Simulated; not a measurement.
# Ge2Al2Sr3, a composed functional: a self-consistent calculation at fixed positions

Program: an electronic-structure code (development build), plane waves with its own PAW datasets. The cell is a crystal's, with a point defect. It was generated, and needn't be a real material.

## Input

Lengths are in Å, energies in eV and positions fractional. Keys for the starting density, mixing and convergence are left out.

```yaml
crystal:
  lattice:
    - [-0.004681, 0.0291, 5.035659]
    - [4.008127, -0.037355, -0.003948]
    - [1.919253, 9.159349, -2.462535]
  atoms:
    - { symbol: Ge, position: [0.300676, 0.624963, 0.712793] }
    - { symbol: Al, position: [0.688725, 0.360737, 0.297906] }
    - { symbol: Ge, position: [0.477605, 0.047902, 0.903429] }
    - { symbol: Al, position: [0.570826, 0.991631, 0.109231] }
    - { symbol: Sr, position: [0.999666, 0.466977, 0.99384] }
    - { symbol: Sr, position: [0.186398, 0.717446, 0.401013] }
    - { symbol: Sr, position: [0.852444, 0.183778, 0.628311] }
kpoints:
  mp_grid: { grid: [4, 5, 2], shift: [0.0, 0.0, 0.5] }
magnetization:
  spin_polarized: false
scf:
  occupations: { method: methfessel_paxton, width: 0.0801 }
  lower_state_search: "off"
hamiltonian:
  pseudopotentials: { kind: paw }
  xc: { exchange: { rpbe: 0.25, b88: 0.75 }, correlation: pbesol }
basis:
  ecutwfc: 420
```

## Result

- Free energy: -20392.3366 eV per cell, -2913.1909 eV per atom (its zero depends on the PAW datasets)
- Energy extrapolated to zero smearing: -20392.3359 eV per cell
- Valence electrons: 64
- k-points at the start of the run: 20
- Spin: not polarised

Electrons near each atom are the smooth valence density's integral over a sphere (radii in Å: Ge 1.40, Al 1.40, Sr 1.40). The spheres may overlap, only waves up to 11 Å⁻¹ are summed, and the values aren't ionic charges.

| Atom | Electrons |
|---|---|
| Ge 1 | 12.96 |
| Al 2 | 2.09 |
| Ge 3 | 13.31 |
| Al 4 | 2.77 |
| Sr 5 | 8.07 |
| Sr 6 | 8.12 |
| Sr 7 | 8.14 |

Long-wave Fourier components of the smooth valence density, as its integral over the cell times exp(-iG·r), in electrons:

| h k l | d, Å | Re | Im |
|---|---|---|---|
| 0 0 1 | 9.191 | 4.56 | 18.1 |
| 1 0 0 | 4.871 | -3.72 | -11.6 |
| 1 0 -1 | 4.842 | -14.1 | 9.83 |
| 0 0 2 | 4.595 | 1.23 | 5.26 |
| 0 1 0 | 3.931 | -1.58 | 2.80 |
| 1 0 1 | 3.913 | -1.52 | -4.62 |
| 0 1 1 | 3.900 | 5.87 | -5.82 |
| 1 0 -2 | 3.868 | -0.66 | 14.9 |
| 0 1 -1 | 3.383 | 4.52 | -6.44 |
| 0 1 2 | 3.325 | 2.20 | 1.70 |
| 1 -1 -1 | 3.138 | 4.30 | 1.68 |
| 1 1 0 | 3.133 | 3.06 | 6.80 |
| 0 0 3 | 3.064 | 14.0 | 1.02 |
| 1 -1 0 | 2.990 | -25.2 | 8.39 |

This state isn't known to be the ground state.
